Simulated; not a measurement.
# I2N2Ca4, PBE: a self-consistent calculation at fixed positions

Program: an electronic-structure code (development build), plane waves with its own PAW datasets. The cell is disordered. It was generated, and needn't be a real material.

## Input

Lengths are in Å, energies in eV and positions fractional. Keys for the starting density, mixing and convergence are left out.

```yaml
crystal:
  lattice:
    - [6.553022, -0.251932, 0.183901]
    - [-1.014342, 6.808661, -0.527609]
    - [0.41305, 0.541693, 6.164971]
  atoms:
    - { symbol: I, position: [0.702142, 0.376882, 0.865704] }
    - { symbol: I, position: [0.215331, 0.397504, 0.885016] }
    - { symbol: "N", position: [0.049748, 0.016768, 0.803253] }
    - { symbol: "N", position: [0.736082, 0.415989, 0.298667] }
    - { symbol: Ca, position: [0.737082, 0.020482, 0.486086] }
    - { symbol: Ca, position: [0.28892, 0.229947, 0.375159] }
    - { symbol: Ca, position: [0.117163, 0.69953, 0.49405] }
    - { symbol: Ca, position: [0.469309, 0.855097, 0.010204] }
kpoints:
  mp_grid: { grid: [3, 3, 3], shift: [0.0, 0.0, 0.5] }
magnetization:
  spin_polarized: false
scf:
  occupations: { method: fermi_dirac }
  lower_state_search: "off"
hamiltonian:
  pseudopotentials: { kind: paw }
  xc: pbe
basis:
  ecutwfc: 420
```

## Result

- Free energy: -23056.8079 eV per cell, -2882.1010 eV per atom (its zero depends on the PAW datasets)
- Energy extrapolated to zero smearing: -23056.7136 eV per cell
- Valence electrons: 84
- k-points at the start of the run: 14
- Spin: not polarised

Electrons near each atom are the smooth valence density's integral over a sphere (radii in Å: I 1.40, N 1.02, Ca 1.40). The spheres may overlap, only waves up to 11 Å⁻¹ are summed, and the values aren't ionic charges.

| Atom | Electrons |
|---|---|
| I 1 | 14.99 |
| I 2 | 15.06 |
| N 3 | 4.30 |
| N 4 | 4.27 |
| Ca 5 | 8.31 |
| Ca 6 | 8.31 |
| Ca 7 | 8.29 |
| Ca 8 | 8.28 |

Long-wave Fourier components of the smooth valence density, as the integral over the cell of the density times exp(-iG·r), in electrons:

| h k l | d, Å | Re | Im |
|---|---|---|---|
| 0 1 0 | 6.781 | -10.2 | -17.3 |
| 1 0 0 | 6.417 | -1.76 | -4.03 |
| 0 0 1 | 6.176 | 6.92 | 13.4 |
| 1 -1 0 | 5.170 | -5.06 | 1.00 |
| 1 0 1 | 4.671 | -9.69 | 3.23 |
| 0 1 1 | 4.607 | -6.96 | -14.6 |
| 0 1 -1 | 4.526 | -18.8 | 1.12 |
| 1 1 0 | 4.278 | 1.18 | 4.90 |
| 1 0 -1 | 4.257 | -9.02 | -6.62 |
| 1 -1 1 | 4.090 | -3.30 | 6.11 |
| 1 -1 -1 | 3.850 | 2.70 | 3.79 |
| 1 1 1 | 3.643 | -2.30 | -7.97 |
| 1 1 -1 | 3.402 | 1.00 | -22.4 |
| 0 2 0 | 3.391 | 2.60 | 23.5 |

This state isn't known to be the ground state.
